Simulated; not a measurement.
# O2H2Na2, r2SCAN: a self-consistent calculation at fixed positions

Program: an electronic-structure code (development build), plane waves with its own PAW datasets. The cell matches entry 2310820 of the Crystallography Open Database, at 1.007 times its volume per atom.

## Input

Lengths are in Å, energies in eV and positions fractional. Keys for the starting density, mixing and convergence are left out.

```yaml
crystal:
  lattice:
    - [3.352321, 0.0, 0.0]
    - [0.0, 3.45254, 0.0]
    - [1.278282, 0.0, 5.729463]
  atoms:
    - { symbol: O, position: [0.164, 0.25, 0.236] }
    - { symbol: O, position: [0.836, 0.75, 0.764] }
    - { symbol: H, position: [0.073, 0.25, 0.389] }
    - { symbol: H, position: [0.927, 0.75, 0.611] }
    - { symbol: Na, position: [0.32, 0.25, 0.821] }
    - { symbol: Na, position: [0.68, 0.75, 0.179] }
kpoints:
  mp_grid: { grid: [6, 5, 3], shift: [0.0, 0.0, 0.5] }
magnetization:
  spin_polarized: false
scf:
  occupations: { method: fermi_dirac }
  lower_state_search: "off"
hamiltonian:
  pseudopotentials: { kind: paw }
  xc: r2scan
basis:
  ecutwfc: 500
```

## Result

- Free energy: -4149.2697 eV per cell, -691.5450 eV per atom (its zero depends on the PAW datasets)
- Energy extrapolated to zero smearing: -4149.2697 eV per cell
- Valence electrons: 32
- k-points at the start of the run: 30
- Spin: not polarised

Electrons near each atom are the smooth valence density's integral over a sphere (radii in Å: O 0.95, H 0.66, Na 1.40). The spheres may overlap, only waves up to 11 Å⁻¹ are summed, and the values aren't ionic charges.

| Atom | Electrons |
|---|---|
| O 1 | 5.93 |
| O 2 | 5.93 |
| H 3 | 1.32 |
| H 4 | 1.32 |
| Na 5 | 8.36 |
| Na 6 | 8.36 |

Long-wave Fourier components of the smooth valence density, as its integral over the cell times exp(-iG·r), in electrons:

| h k l | d, Å | Re | Im |
|---|---|---|---|
| 0 0 1 | 5.729 | 6.81 | 0.00 |
| 1 0 0 | 3.272 | 0.15 | 0.00 |
| 1 0 1 | 3.152 | -0.15 | 0.00 |
| 0 1 1 | 2.957 | 2.16 | 0.00 |
| 0 1 -1 | 2.957 | -2.16 | 0.00 |
| 0 0 2 | 2.865 | -17.2 | 0.00 |
| 1 0 -1 | 2.607 | -5.42 | 0.00 |
| 1 0 2 | 2.434 | 7.23 | 0.00 |
| 1 1 0 | 2.375 | -17.6 | 0.00 |
| 1 -1 0 | 2.375 | 17.6 | 0.00 |
| 1 1 1 | 2.328 | -13.7 | 0.00 |
| 1 -1 1 | 2.328 | 13.7 | 0.00 |
| 0 1 2 | 2.205 | 8.51 | 0.00 |
| 0 1 -2 | 2.205 | -8.51 | 0.00 |

This state isn't known to be the ground state.
